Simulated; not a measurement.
# TbO, r2SCAN: a self-consistent calculation at fixed positions

Program: an electronic-structure code (development build), plane waves with its own PAW datasets. The cell is a known structure type with other elements put in, then strained and with its atoms displaced. It was generated, and needn't be a real material.

## Input

Lengths are in Å, energies in eV and positions fractional. Keys for the starting density, mixing and convergence are left out.

```yaml
crystal:
  lattice:
    - [0.045365, 2.411127, 2.40912]
    - [2.388149, -0.017233, 2.471718]
    - [2.366642, 2.452218, 0.004273]
  atoms:
    - { symbol: Tb, position: [0.963987, 0.064393, 0.003531] }
    - { symbol: O, position: [0.489014, 0.515255, 0.510173] }
kpoints:
  mp_grid: { grid: [7, 6, 6], shift: [0.0, 0.0, 0.0] }
magnetization:
  spin_polarized: false
scf:
  occupations: { method: fermi_dirac }
  lower_state_search: standard
hamiltonian:
  pseudopotentials: { kind: paw }
  xc: r2scan
basis:
  ecutwfc: 500
```

## Result

- Free energy: -10523.4865 eV per cell, -5261.7433 eV per atom (its zero depends on the PAW datasets)
- Energy extrapolated to zero smearing: -10523.4327 eV per cell
- Valence electrons: 25
- k-points at the start of the run: 128
- Spin: not polarised

Electrons near each atom are the smooth valence density's integral over a sphere (radii in Å: Tb 1.40, O 0.95). The spheres may overlap, only waves up to 11 Å⁻¹ are summed, and the values aren't ionic charges.

| Atom | Electrons |
|---|---|
| Tb 1 | 17.09 |
| O 2 | 5.74 |

Long-wave Fourier components of the smooth valence density, as its integral over the cell times exp(-iG·r), in electrons:

| h k l | d, Å | Re | Im |
|---|---|---|---|
| 0 1 0 | 2.821 | 5.90 | -3.97 |
| 1 1 1 | 2.796 | 6.52 | -1.80 |
| 0 0 1 | 2.787 | 6.71 | 0.03 |
| 1 0 0 | 2.726 | 6.31 | 2.13 |
| 1 0 1 | 2.440 | 13.4 | 2.00 |
| 1 1 0 | 2.437 | 13.4 | -1.83 |
| 0 1 1 | 2.354 | 12.2 | -4.47 |
| 0 1 -1 | 1.745 | 8.23 | -2.40 |
| 1 2 1 | 1.717 | 7.32 | -3.88 |
| 2 1 1 | 1.704 | 8.30 | 0.10 |
| 1 1 2 | 1.703 | 8.11 | -1.67 |
| 1 -1 0 | 1.685 | 6.99 | 3.82 |
| 1 0 -1 | 1.670 | 7.79 | 1.70 |
| 1 2 0 | 1.485 | 2.14 | -2.32 |

This state isn't known to be the ground state.
